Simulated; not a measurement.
# Li8Zn4Si4, a composed functional: a self-consistent calculation at fixed positions

Program: an electronic-structure code (development build), plane waves with its own PAW datasets. The cell is a slab in vacuum. It was generated, and needn't be a real material.

## Input

Lengths are in Å, energies in eV and positions fractional. Keys for the starting density, mixing and convergence are left out.

```yaml
crystal:
  lattice:
    - [16.44367, 0.0, 0.0]
    - [-0.016285, 4.212437, 0.0]
    - [0.0, 0.0, 19.48464408]
  atoms:
    - { symbol: Li, position: [0.041143, 0.915137, 0.50042414] }
    - { symbol: Li, position: [0.95716, 0.421796, 0.43624097] }
    - { symbol: Zn, position: [0.386745, 0.411437, 0.56240395] }
    - { symbol: Zn, position: [0.617309, 0.421612, 0.56375903] }
    - { symbol: Li, position: [0.543328, 0.917474, 0.50466106] }
    - { symbol: Li, position: [0.456832, 0.417986, 0.4367036] }
    - { symbol: Zn, position: [0.13285, 0.409094, 0.5635842] }
    - { symbol: Zn, position: [0.862132, 0.405418, 0.56351541] }
    - { symbol: Si, position: [0.874375, 0.914801, 0.50342148] }
    - { symbol: Si, position: [0.123081, 0.413401, 0.43798295] }
    - { symbol: Li, position: [0.704284, 0.916627, 0.50118152] }
    - { symbol: Li, position: [0.292358, 0.419127, 0.43954884] }
    - { symbol: Li, position: [0.209243, 0.911431, 0.50170537] }
    - { symbol: Li, position: [0.79346, 0.421477, 0.43844054] }
    - { symbol: Si, position: [0.372738, 0.911784, 0.50110957] }
    - { symbol: Si, position: [0.625254, 0.409061, 0.43745783] }
kpoints:
  mp_grid: { grid: [2, 4, 1], shift: [0.5, 0.0, 0.0] }
magnetization:
  spin_polarized: false
scf:
  occupations: { method: fermi_dirac, width: 0.0892 }
  lower_state_search: "off"
hamiltonian:
  pseudopotentials: { kind: paw }
  xc: { exchange: b88, correlation: pbe }
efield:
  axis: 3
  dipole_correction: true
basis:
  ecutwfc: 420
```

## Result

- Free energy: -17502.8549 eV per cell, -1093.9284 eV per atom (its zero depends on the PAW datasets)
- Energy extrapolated to zero smearing: -17502.7684 eV per cell
- Valence electrons: 88
- k-points at the start of the run: 4
- Spin: not polarised

Electrons near each atom are the smooth valence density's integral over a sphere (radii in Å: Li 1.40, Zn 1.40, Si 1.40). The spheres may overlap, only waves up to 11 Å⁻¹ are summed, and the values aren't ionic charges.

| Atom | Electrons |
|---|---|
| Li 1 | 2.62 |
| Li 2 | 2.53 |
| Zn 3 | 11.12 |
| Zn 4 | 11.02 |
| Li 5 | 2.67 |
| Li 6 | 2.57 |
| Zn 7 | 11.02 |
| Zn 8 | 11.13 |
| Si 9 | 3.23 |
| Si 10 | 3.00 |
| Li 11 | 2.64 |
| Li 12 | 2.56 |
| Li 13 | 2.68 |
| Li 14 | 2.58 |
| Si 15 | 3.22 |
| Si 16 | 2.98 |

Long-wave Fourier components of the smooth valence density, as the integral over the cell of the density times exp(-iG·r), in electrons:

| h k l | d, Å | Re | Im |
|---|---|---|---|
| 0 0 1 | 19.485 | -81.5 | 11.2 |
| 1 0 0 | 16.444 | -2.11 | 0.48 |
| 1 0 1 | 12.567 | 1.70 | -1.22 |
| 1 0 -1 | 12.567 | 2.19 | 0.41 |
| 0 0 2 | 9.742 | 63.8 | -20.4 |
| 1 0 2 | 8.382 | -1.06 | 1.68 |
| 1 0 -2 | 8.382 | -1.93 | -1.27 |
| 2 0 0 | 8.222 | -0.21 | -0.27 |
| 2 0 1 | 7.575 | -0.36 | -0.11 |
| 2 0 -1 | 7.575 | 0.80 | 0.15 |
| 0 0 3 | 6.495 | -39.6 | 26.0 |
| 2 0 2 | 6.283 | 0.52 | 0.71 |
| 2 0 -2 | 6.283 | -1.01 | 0.29 |
| 1 0 3 | 6.041 | 0.33 | -1.81 |

This state isn't known to be the ground state.
